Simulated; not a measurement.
# La2O6Mn2, r2SCAN: a self-consistent calculation at fixed positions

Program: an electronic-structure code (development build), plane waves with its own PAW datasets. The cell is strained, with displaced atoms. It was generated, and needn't be a real material.

## Input

Lengths are in Å, energies in eV and positions fractional. Keys for the starting density, mixing and convergence are left out.

```yaml
crystal:
  lattice:
    - [2.691034, 1.540374, 4.349569]
    - [-2.683834, 1.5455, 4.343261]
    - [0.00804, -3.115006, 4.356857]
  atoms:
    - { symbol: La, position: [0.251966, 0.241788, 0.224678] }
    - { symbol: La, position: [0.732538, 0.814202, 0.740428] }
    - { symbol: O, position: [0.688298, 0.777297, 0.273131] }
    - { symbol: O, position: [0.26683, 0.695615, 0.785385] }
    - { symbol: O, position: [0.801753, 0.276749, 0.691899] }
    - { symbol: O, position: [0.310245, 0.234437, 0.730655] }
    - { symbol: O, position: [0.702077, 0.332481, 0.203575] }
    - { symbol: O, position: [0.212959, 0.740458, 0.262106] }
    - { symbol: Mn, position: [0.987609, 0.996862, 0.024848] }
    - { symbol: Mn, position: [0.491585, 0.527639, 0.478609] }
kpoints:
  mp_grid: { grid: [4, 4, 4], shift: [0.0, 0.5, 0.5] }
magnetization:
  spin_polarized: false
scf:
  occupations: { method: fermi_dirac, width: 0.0129 }
  lower_state_search: "off"
hamiltonian:
  pseudopotentials: { kind: paw }
  xc: r2scan
basis:
  ecutwfc: 500
```

## Result

- Free energy: -23757.5107 eV per cell, -2375.7511 eV per atom (its zero depends on the PAW datasets)
- Energy extrapolated to zero smearing: -23757.5062 eV per cell
- Valence electrons: 88
- k-points at the start of the run: 32
- Spin: not polarised

Electrons near each atom are the smooth valence density's integral over a sphere (radii in Å: La 1.40, O 0.95, Mn 1.40). The spheres may overlap, only waves up to 11 Å⁻¹ are summed, and the values aren't ionic charges.

| Atom | Electrons |
|---|---|
| La 1 | 8.25 |
| La 2 | 8.26 |
| O 3 | 5.88 |
| O 4 | 5.79 |
| O 5 | 5.75 |
| O 6 | 5.83 |
| O 7 | 5.81 |
| O 8 | 5.85 |
| Mn 9 | 15.57 |
| Mn 10 | 16.98 |

Long-wave Fourier components of the smooth valence density, as the integral over the cell of the density times exp(-iG·r), in electrons:

| h k l | d, Å | Re | Im |
|---|---|---|---|
| 0 0 1 | 4.393 | -0.37 | -3.62 |
| 0 1 0 | 4.382 | -1.09 | 2.18 |
| 1 0 0 | 4.381 | -3.95 | -0.10 |
| 1 1 1 | 4.350 | -1.83 | -0.66 |
| 1 0 1 | 3.800 | 20.7 | -0.39 |
| 0 1 1 | 3.788 | 22.2 | -0.36 |
| 1 1 0 | 3.783 | 21.6 | 0.61 |
| 0 1 -1 | 2.691 | 15.1 | -2.04 |
| 1 -1 0 | 2.687 | 17.4 | 3.10 |
| 1 0 -1 | 2.687 | 17.0 | -0.98 |
| 1 1 2 | 2.678 | 17.2 | -2.74 |
| 2 1 1 | 2.671 | 18.7 | 2.50 |
| 1 2 1 | 2.667 | 16.7 | -2.09 |
| 1 -1 1 | 2.295 | -2.69 | -5.31 |

This state isn't known to be the ground state. Spin polarisation was switched off, and a magnetic state may lie much lower.
